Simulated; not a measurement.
# Co2SmSi2, PBE: a self-consistent calculation at fixed positions

Program: an electronic-structure code (development build), plane waves with its own PAW datasets. The cell is a known structure type with other elements put in, then strained and with its atoms displaced. It was generated, and needn't be a real material.

## Input

Lengths are in Å, energies in eV and positions fractional. Keys for the starting density, mixing and convergence are left out.

```yaml
crystal:
  lattice:
    - [-0.073653, 4.082659, 0.012384]
    - [3.971521, -0.073653, -0.068]
    - [2.030884, 1.989579, -4.828374]
  atoms:
    - { symbol: Co, position: [0.751319, 0.254019, 0.492578] }
    - { symbol: Co, position: [0.301945, 0.821578, 0.48356] }
    - { symbol: Sm, position: [0.997356, 0.933131, 0.015766] }
    - { symbol: Si, position: [0.363725, 0.389515, 0.239555] }
    - { symbol: Si, position: [0.651319, 0.649289, 0.759011] }
kpoints:
  mp_grid: { grid: [5, 5, 4], shift: [0.0, 0.0, 0.5] }
magnetization:
  spin_polarized: false
scf:
  occupations: { method: fermi_dirac }
  lower_state_search: "off"
hamiltonian:
  pseudopotentials: { kind: paw }
  xc: pbe
basis:
  ecutwfc: 420
```

## Result

- Free energy: -19766.7064 eV per cell, -3953.3413 eV per atom (its zero depends on the PAW datasets)
- Energy extrapolated to zero smearing: -19766.2972 eV per cell
- Valence electrons: 58
- k-points at the start of the run: 50
- Spin: not polarised

Electrons near each atom are the smooth valence density's integral over a sphere (radii in Å: Co 1.39, Sm 1.40, Si 1.40). The spheres may overlap, only waves up to 11 Å⁻¹ are summed, and the values aren't ionic charges.

| Atom | Electrons |
|---|---|
| Co 1 | 16.93 |
| Co 2 | 16.95 |
| Sm 3 | 13.82 |
| Si 4 | 3.95 |
| Si 5 | 3.72 |

Long-wave Fourier components of the smooth valence density, as its integral over the cell times exp(-iG·r), in electrons:

| h k l | d, Å | Re | Im |
|---|---|---|---|
| 0 0 1 | 4.798 | -17.5 | -3.47 |
| 1 0 0 | 3.762 | 3.89 | 1.02 |
| 1 0 1 | 3.748 | 11.1 | -1.05 |
| 0 1 1 | 3.712 | 2.10 | 4.49 |
| 0 1 0 | 3.623 | 12.7 | 3.12 |
| 1 -1 0 | 2.898 | -15.1 | -4.87 |
| 1 1 1 | 2.794 | -12.4 | 9.82 |
| 0 1 2 | 2.533 | 11.2 | 1.22 |
| 1 0 -1 | 2.524 | 12.1 | -0.24 |
| 1 -1 -1 | 2.513 | 29.5 | -2.23 |
| 1 0 2 | 2.511 | 5.19 | -1.24 |
| 0 1 -1 | 2.450 | 1.50 | 5.00 |
| 1 -1 1 | 2.450 | 28.1 | -0.04 |
| 1 1 2 | 2.436 | 27.3 | -3.82 |

This state isn't known to be the ground state.
